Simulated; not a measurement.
# Yb2Sb2O4Cl2, PBE: a self-consistent calculation at fixed positions

Program: an electronic-structure code (development build), plane waves with its own PAW datasets. The cell is a known structure type with other elements put in, then strained and with its atoms displaced. It was generated, and needn't be a real material.

## Input

Lengths are in Å, energies in eV and positions fractional. Keys for the starting density, mixing and convergence are left out.

```yaml
crystal:
  lattice:
    - [5.455514, -0.04172, 0.018835]
    - [2.773345, -5.987799, -0.028346]
    - [-0.018314, -0.033603, -5.430768]
  atoms:
    - { symbol: Yb, position: [0.370518, 0.254599, 0.730272] }
    - { symbol: Yb, position: [0.6115, 0.771968, 0.26389] }
    - { symbol: Sb, position: [0.069657, 0.830682, 0.758245] }
    - { symbol: Sb, position: [0.910881, 0.168485, 0.265916] }
    - { symbol: O, position: [0.218887, 0.007259, 0.995765] }
    - { symbol: O, position: [0.777077, 0.005259, 0.507538] }
    - { symbol: O, position: [0.771386, 0.994118, 0.016555] }
    - { symbol: O, position: [0.220155, 0.017645, 0.491004] }
    - { symbol: Cl, position: [0.73889, 0.515757, 0.743791] }
    - { symbol: Cl, position: [0.231949, 0.490655, 0.249806] }
kpoints:
  mp_grid: { grid: [4, 3, 4], shift: [0.0, 0.5, 0.5] }
magnetization:
  spin_polarized: false
scf:
  occupations: { method: fermi_dirac }
  lower_state_search: "off"
hamiltonian:
  pseudopotentials: { kind: paw }
  xc: pbe
basis:
  ecutwfc: 420
```

## Result

- Free energy: -44996.9563 eV per cell, -4499.6956 eV per atom (its zero depends on the PAW datasets)
- Energy extrapolated to zero smearing: -44996.8943 eV per cell
- Valence electrons: 116
- k-points at the start of the run: 24
- Spin: not polarised

Electrons near each atom are the smooth valence density's integral over a sphere (radii in Å: Yb 1.40, Sb 1.40, O 0.95, Cl 1.28). The spheres may overlap, only waves up to 11 Å⁻¹ are summed, and the values aren't ionic charges.

| Atom | Electrons |
|---|---|
| Yb 1 | 22.01 |
| Yb 2 | 22.04 |
| Sb 3 | 13.23 |
| Sb 4 | 13.42 |
| O 5 | 5.68 |
| O 6 | 5.78 |
| O 7 | 5.71 |
| O 8 | 5.75 |
| Cl 9 | 6.22 |
| Cl 10 | 6.23 |

Long-wave Fourier components of the smooth valence density, as its integral over the cell times exp(-iG·r), in electrons:

| h k l | d, Å | Re | Im |
|---|---|---|---|
| 0 1 0 | 5.966 | 25.3 | -0.80 |
| 0 0 1 | 5.430 | -5.18 | -0.54 |
| 1 1 0 | 4.990 | -7.82 | 1.87 |
| 1 0 0 | 4.933 | -4.86 | -0.33 |
| 0 1 1 | 4.041 | 18.0 | -0.81 |
| 0 1 -1 | 3.991 | -18.2 | 6.37 |
| 1 1 -1 | 3.676 | 29.1 | -0.17 |
| 1 1 1 | 3.672 | -24.7 | 1.23 |
| 1 0 -1 | 3.672 | -23.7 | -1.50 |
| 1 0 1 | 3.630 | 28.1 | 0.92 |
| 1 2 0 | 3.237 | 24.0 | -2.63 |
| 1 -1 0 | 3.191 | 26.1 | 3.34 |
| 0 2 0 | 2.983 | -16.9 | 3.77 |
| 1 2 1 | 2.788 | -48.8 | 2.28 |

This state isn't known to be the ground state.
